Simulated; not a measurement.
# CuBeH3, PBE: a self-consistent calculation at fixed positions

Program: an electronic-structure code (development build), plane waves with its own PAW datasets. The cell is a known structure type with other elements put in, then strained and with its atoms displaced. It was generated, and needn't be a real material.

## Input

Lengths are in Å, energies in eV and positions fractional. Keys for the starting density, mixing and convergence are left out.

```yaml
crystal:
  lattice:
    - [3.117224, 0.014295, -0.032964]
    - [0.014295, 3.12704, -0.059097]
    - [-0.032964, -0.059097, 3.088314]
  atoms:
    - { symbol: Cu, position: [0.500535, 0.50243, 0.49438] }
    - { symbol: Be, position: [0.002391, 0.008339, 0.000212] }
    - { symbol: H, position: [0.998572, 0.994087, 0.486284] }
    - { symbol: H, position: [0.49845, 0.003344, 0.990972] }
    - { symbol: H, position: [0.98432, 0.496942, 0.011094] }
kpoints:
  mp_grid: { grid: [6, 6, 6], shift: [0.0, 0.5, 0.5] }
magnetization:
  spin_polarized: false
scf:
  occupations: { method: fermi_dirac }
  lower_state_search: "off"
hamiltonian:
  pseudopotentials: { kind: paw }
  xc: pbe
basis:
  ecutwfc: 420
```

## Result

- Free energy: -6762.9661 eV per cell, -1352.5932 eV per atom (its zero depends on the PAW datasets)
- Energy extrapolated to zero smearing: -6762.9612 eV per cell
- Valence electrons: 24
- k-points at the start of the run: 108
- Spin: not polarised

Electrons near each atom are the smooth valence density's integral over a sphere (radii in Å: Cu 1.40, Be 1.31, H 0.66). The spheres may overlap, only waves up to 11 Å⁻¹ are summed, and the values aren't ionic charges.

| Atom | Electrons |
|---|---|
| Cu 1 | 18.40 |
| Be 2 | 2.57 |
| H 3 | 0.73 |
| H 4 | 0.71 |
| H 5 | 0.71 |

Long-wave Fourier components of the smooth valence density, as its integral over the cell times exp(-iG·r), in electrons:

| h k l | d, Å | Re | Im |
|---|---|---|---|
| 0 1 0 | 3.125 | -13.5 | 0.18 |
| 1 0 0 | 3.117 | -13.5 | 0.11 |
| 0 0 1 | 3.086 | -13.4 | -0.60 |
| 0 1 -1 | 2.239 | 12.0 | -0.70 |
| 1 1 0 | 2.216 | 12.0 | -0.29 |
| 1 0 -1 | 2.216 | 11.9 | -0.32 |
| 1 -1 0 | 2.197 | 11.9 | 0.09 |
| 1 0 1 | 2.170 | 11.8 | 0.30 |
| 0 1 1 | 2.155 | 11.7 | 0.19 |
| 1 1 -1 | 1.837 | -11.9 | 0.54 |
| 1 -1 1 | 1.800 | -11.7 | -0.56 |
| 1 -1 -1 | 1.780 | -11.6 | 0.26 |
| 1 1 1 | 1.766 | -11.5 | -0.28 |
| 0 2 0 | 1.563 | 9.98 | -0.25 |

This state isn't known to be the ground state.
